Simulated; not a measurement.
# Rh4Fe4, PBE: a self-consistent calculation at fixed positions

Program: an electronic-structure code (development build), plane waves with its own PAW datasets. The cell is strained, with displaced atoms. It was generated, and needn't be a real material.

## Input

Lengths are in Å, energies in eV and positions fractional. Keys for the starting density, mixing and convergence are left out.

```yaml
crystal:
  lattice:
    - [5.786664, 2.896067, -0.109225]
    - [-0.049017, 5.890168, -0.077323]
    - [-0.035282, -0.038662, 2.959426]
  atoms:
    - { symbol: Rh, position: [0.264547, 0.10691, 0.46337] }
    - { symbol: Rh, position: [0.256949, 0.609331, 0.471632] }
    - { symbol: Rh, position: [0.746801, 0.373488, 0.560111] }
    - { symbol: Rh, position: [0.742849, 0.888282, 0.447041] }
    - { symbol: Fe, position: [0.012659, 0.001304, 0.950504] }
    - { symbol: Fe, position: [0.997173, 0.49917, 0.003535] }
    - { symbol: Fe, position: [0.477486, 0.246328, 0.00247] }
    - { symbol: Fe, position: [0.490913, 0.748363, 0.985677] }
kpoints:
  mp_grid: { grid: [3, 4, 6], shift: [0.0, 0.5, 0.0] }
magnetization:
  spin_polarized: false
scf:
  occupations: { method: fermi_dirac }
  lower_state_search: "off"
hamiltonian:
  pseudopotentials: { kind: paw }
  xc: pbe
basis:
  ecutwfc: 420
```

## Result

- Free energy: -43529.8268 eV per cell, -5441.2284 eV per atom (its zero depends on the PAW datasets)
- Energy extrapolated to zero smearing: -43529.4230 eV per cell
- Valence electrons: 132
- k-points at the start of the run: 36
- Spin: not polarised

Electrons near each atom are the smooth valence density's integral over a sphere (radii in Å: Rh 1.40, Fe 1.40). The spheres may overlap, only waves up to 11 Å⁻¹ are summed, and the values aren't ionic charges.

| Atom | Electrons |
|---|---|
| Rh 1 | 16.62 |
| Rh 2 | 16.53 |
| Rh 3 | 16.43 |
| Rh 4 | 16.42 |
| Fe 5 | 15.98 |
| Fe 6 | 15.93 |
| Fe 7 | 16.18 |
| Fe 8 | 16.10 |

Long-wave Fourier components of the smooth valence density, as the integral over the cell of the density times exp(-iG·r), in electrons:

| h k l | d, Å | Re | Im |
|---|---|---|---|
| 1 0 0 | 5.809 | -2.86 | -3.70 |
| 0 1 0 | 5.289 | 1.23 | -1.00 |
| 1 1 0 | 5.216 | -1.06 | -0.71 |
| 1 -1 0 | 3.262 | -0.79 | -0.46 |
| 2 1 0 | 3.210 | 2.26 | -1.05 |
| 0 0 1 | 2.958 | 4.36 | 0.22 |
| 1 2 0 | 2.944 | 3.23 | 0.06 |
| 2 0 0 | 2.905 | 2.93 | 4.51 |
| 1 0 -1 | 2.662 | 5.45 | -4.51 |
| 0 2 0 | 2.644 | 5.41 | -0.47 |
| 1 1 -1 | 2.612 | -7.42 | -10.5 |
| 1 0 1 | 2.610 | -2.48 | 0.59 |
| 2 2 0 | 2.608 | -1.14 | -6.17 |
| 0 1 -1 | 2.596 | -4.10 | 1.86 |

This state isn't known to be the ground state. Spin polarisation was switched off, and a magnetic state may lie much lower.
